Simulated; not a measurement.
# Sm3Pt3Mg3, r2SCAN: a self-consistent calculation at fixed positions

Program: an electronic-structure code (development build), plane waves with its own PAW datasets. The cell is strained, with displaced atoms. It was generated, and needn't be a real material.

## Input

Lengths are in Å, energies in eV and positions fractional. Keys for the starting density, mixing and convergence are left out.

```yaml
crystal:
  lattice:
    - [3.77683, 6.64493, 0.041043]
    - [-3.765029, 6.638116, 0.020744]
    - [0.011182, 0.019651, 4.225603]
  atoms:
    - { symbol: Sm, position: [0.46271, 0.540838, 0.01198] }
    - { symbol: Sm, position: [0.548618, 0.022901, 0.955588] }
    - { symbol: Sm, position: [0.019028, 0.39624, 0.949962] }
    - { symbol: Pt, position: [0.000122, 0.037499, 0.956135] }
    - { symbol: Mg, position: [0.761735, 0.236393, 0.46439] }
    - { symbol: Mg, position: [0.242597, 0.970466, 0.546366] }
    - { symbol: Mg, position: [0.972934, 0.757793, 0.453429] }
    - { symbol: Pt, position: [0.335725, 0.319173, 0.468808] }
    - { symbol: Pt, position: [0.615023, 0.692484, 0.445306] }
kpoints:
  mp_grid: { grid: [3, 3, 4], shift: [0.0, 0.0, 0.0] }
magnetization:
  spin_polarized: false
scf:
  occupations: { method: gaussian, width: 0.1431 }
  lower_state_search: standard
hamiltonian:
  pseudopotentials: { kind: paw }
  xc: r2scan
basis:
  ecutwfc: 500
```

## Result

- Free energy: -68155.7249 eV per cell, -7572.8583 eV per atom (its zero depends on the PAW datasets)
- Energy extrapolated to zero smearing: -68155.6511 eV per cell
- Valence electrons: 132
- k-points at the start of the run: 19
- Spin: not polarised

Electrons near each atom are the smooth valence density's integral over a sphere (radii in Å: Sm 1.40, Pt 1.40, Mg 1.40). The spheres may overlap, only waves up to 11 Å⁻¹ are summed, and the values aren't ionic charges.

| Atom | Electrons |
|---|---|
| Sm 1 | 13.74 |
| Sm 2 | 13.72 |
| Sm 3 | 13.72 |
| Pt 4 | 17.06 |
| Mg 5 | 9.08 |
| Mg 6 | 9.27 |
| Mg 7 | 8.84 |
| Pt 8 | 17.05 |
| Pt 9 | 17.04 |

Long-wave Fourier components of the smooth valence density, as its integral over the cell times exp(-iG·r), in electrons:

| h k l | d, Å | Re | Im |
|---|---|---|---|
| 1 1 0 | 6.641 | 0.58 | -6.65 |
| 1 0 0 | 6.563 | -6.99 | -2.39 |
| 0 1 0 | 6.553 | 2.83 | -8.45 |
| 0 0 1 | 4.225 | -4.05 | 0.33 |
| 2 1 0 | 3.821 | 15.9 | 3.30 |
| 1 2 0 | 3.815 | 19.0 | -0.83 |
| 1 -1 0 | 3.771 | 21.5 | 7.67 |
| 1 1 1 | 3.580 | 11.4 | -3.67 |
| 1 0 1 | 3.568 | 14.2 | 7.78 |
| 0 1 -1 | 3.551 | 0.11 | -17.4 |
| 0 1 1 | 3.551 | 10.4 | 0.23 |
| 1 1 -1 | 3.550 | 4.16 | -2.47 |
| 1 0 -1 | 3.538 | 5.42 | -6.03 |
| 2 2 0 | 3.321 | 10.9 | -13.2 |

This state isn't known to be the ground state.
